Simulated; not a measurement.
# Zn2S2, r2SCAN: a self-consistent calculation at fixed positions

Program: an electronic-structure code (development build), plane waves with its own PAW datasets. The cell is strained, with displaced atoms. It was generated, and needn't be a real material.

## Input

Lengths are in Å, energies in eV and positions fractional. Keys for the starting density, mixing and convergence are left out.

```yaml
crystal:
  lattice:
    - [1.932098, 3.242905, -0.027919]
    - [-1.914166, 3.232552, 0.04172]
    - [-0.113914, 0.013034, 6.244263]
  atoms:
    - { symbol: Zn, position: [0.653239, 0.681036, 0.994304] }
    - { symbol: Zn, position: [0.344614, 0.327821, 0.501832] }
    - { symbol: S, position: [0.662616, 0.690054, 0.374984] }
    - { symbol: S, position: [0.329486, 0.344219, 0.8732] }
kpoints:
  mp_grid: { grid: [5, 6, 3], shift: [0.5, 0.5, 0.0] }
magnetization:
  spin_polarized: false
scf:
  occupations: { method: fermi_dirac }
  lower_state_search: "off"
hamiltonian:
  pseudopotentials: { kind: paw }
  xc: r2scan
basis:
  ecutwfc: 500
```

## Result

- Free energy: -8466.8391 eV per cell, -2116.7098 eV per atom (its zero depends on the PAW datasets)
- Energy extrapolated to zero smearing: -8466.8391 eV per cell
- Valence electrons: 36
- k-points at the start of the run: 45
- Spin: not polarised

Electrons near each atom are the smooth valence density's integral over a sphere (radii in Å: Zn 1.40, S 1.32). The spheres may overlap, only waves up to 11 Å⁻¹ are summed, and the values aren't ionic charges.

| Atom | Electrons |
|---|---|
| Zn 1 | 11.48 |
| Zn 2 | 11.50 |
| S 3 | 5.48 |
| S 4 | 5.51 |

Long-wave Fourier components of the smooth valence density, as its integral over the cell times exp(-iG·r), in electrons:

| h k l | d, Å | Re | Im |
|---|---|---|---|
| 0 0 1 | 6.241 | -0.06 | 0.54 |
| 1 0 0 | 3.314 | -13.1 | -0.14 |
| 0 1 0 | 3.298 | -10.7 | 0.53 |
| 1 1 0 | 3.238 | -11.7 | 0.45 |
| 0 0 2 | 3.121 | 17.1 | 6.12 |
| 1 0 -1 | 2.963 | -3.04 | 10.8 |
| 0 1 1 | 2.957 | 3.15 | 11.2 |
| 1 0 1 | 2.892 | 2.88 | 10.4 |
| 1 1 1 | 2.879 | -2.83 | -11.4 |
| 0 1 -1 | 2.876 | -2.80 | 12.2 |
| 1 1 -1 | 2.869 | 2.71 | -11.5 |
| 1 0 -2 | 2.305 | -7.57 | 1.58 |
| 0 1 2 | 2.305 | -7.09 | -1.24 |
| 1 1 2 | 2.252 | -6.38 | -1.41 |

This state isn't known to be the ground state.
